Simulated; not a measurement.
# ClI2NLi6, PBE: a self-consistent calculation at fixed positions

Program: an electronic-structure code (development build), plane waves with its own PAW datasets. The cell is a known structure type with other elements put in, then strained and with its atoms displaced. It was generated, and needn't be a real material.

## Input

Lengths are in Å, energies in eV and positions fractional. Keys for the starting density, mixing and convergence are left out.

```yaml
crystal:
  lattice:
    - [-0.014809, 4.686688, 4.67839]
    - [4.660795, -0.081724, 4.745305]
    - [4.615475, 4.708284, -0.036405]
  atoms:
    - { symbol: Cl, position: [0.998793, 0.014228, 0.004279] }
    - { symbol: I, position: [0.7398, 0.746971, 0.75747] }
    - { symbol: I, position: [0.26506, 0.211598, 0.256582] }
    - { symbol: "N", position: [0.51984, 0.47602, 0.501236] }
    - { symbol: Li, position: [0.676722, 0.315579, 0.700716] }
    - { symbol: Li, position: [0.691664, 0.273442, 0.334765] }
    - { symbol: Li, position: [0.294323, 0.677062, 0.326676] }
    - { symbol: Li, position: [0.335445, 0.682775, 0.648425] }
    - { symbol: Li, position: [0.638614, 0.711352, 0.343716] }
    - { symbol: Li, position: [0.331638, 0.289693, 0.699969] }
kpoints:
  mp_grid: { grid: [4, 3, 4], shift: [0.0, 0.5, 0.5] }
magnetization:
  spin_polarized: false
scf:
  occupations: { method: fermi_dirac }
  lower_state_search: "off"
hamiltonian:
  pseudopotentials: { kind: paw }
  xc: pbe
basis:
  ecutwfc: 420
```

## Result

- Free energy: -17725.7188 eV per cell, -1772.5719 eV per atom (its zero depends on the PAW datasets)
- Energy extrapolated to zero smearing: -17725.7188 eV per cell
- Valence electrons: 64
- k-points at the start of the run: 24
- Spin: not polarised

Electrons near each atom are the smooth valence density's integral over a sphere (radii in Å: Cl 1.28, I 1.40, N 1.02, Li 1.40). The spheres may overlap, only waves up to 11 Å⁻¹ are summed, and the values aren't ionic charges.

| Atom | Electrons |
|---|---|
| Cl 1 | 6.18 |
| I 2 | 15.09 |
| I 3 | 15.10 |
| N 4 | 5.09 |
| Li 5 | 3.44 |
| Li 6 | 3.36 |
| Li 7 | 2.93 |
| Li 8 | 3.66 |
| Li 9 | 3.39 |
| Li 10 | 3.24 |

Long-wave Fourier components of the smooth valence density, as its integral over the cell times exp(-iG·r), in electrons:

| h k l | d, Å | Re | Im |
|---|---|---|---|
| 0 1 0 | 5.506 | -0.42 | -1.10 |
| 0 0 1 | 5.435 | -5.58 | 0.19 |
| 1 0 0 | 5.404 | -7.86 | 0.49 |
| 1 1 1 | 5.381 | -5.49 | -0.96 |
| 1 0 1 | 4.737 | -11.1 | 0.51 |
| 1 1 0 | 4.729 | -10.7 | -2.96 |
| 0 1 1 | 4.645 | -10.5 | -3.72 |
| 0 1 -1 | 3.384 | 28.4 | 3.90 |
| 1 -1 0 | 3.338 | 27.7 | -3.07 |
| 1 2 1 | 3.324 | 27.4 | 3.87 |
| 2 1 1 | 3.311 | 29.0 | 0.01 |
| 1 0 -1 | 3.304 | 30.0 | 0.82 |
| 1 1 2 | 3.296 | 28.9 | -0.79 |
| 1 -1 1 | 2.880 | -1.26 | 1.99 |

This state isn't known to be the ground state.
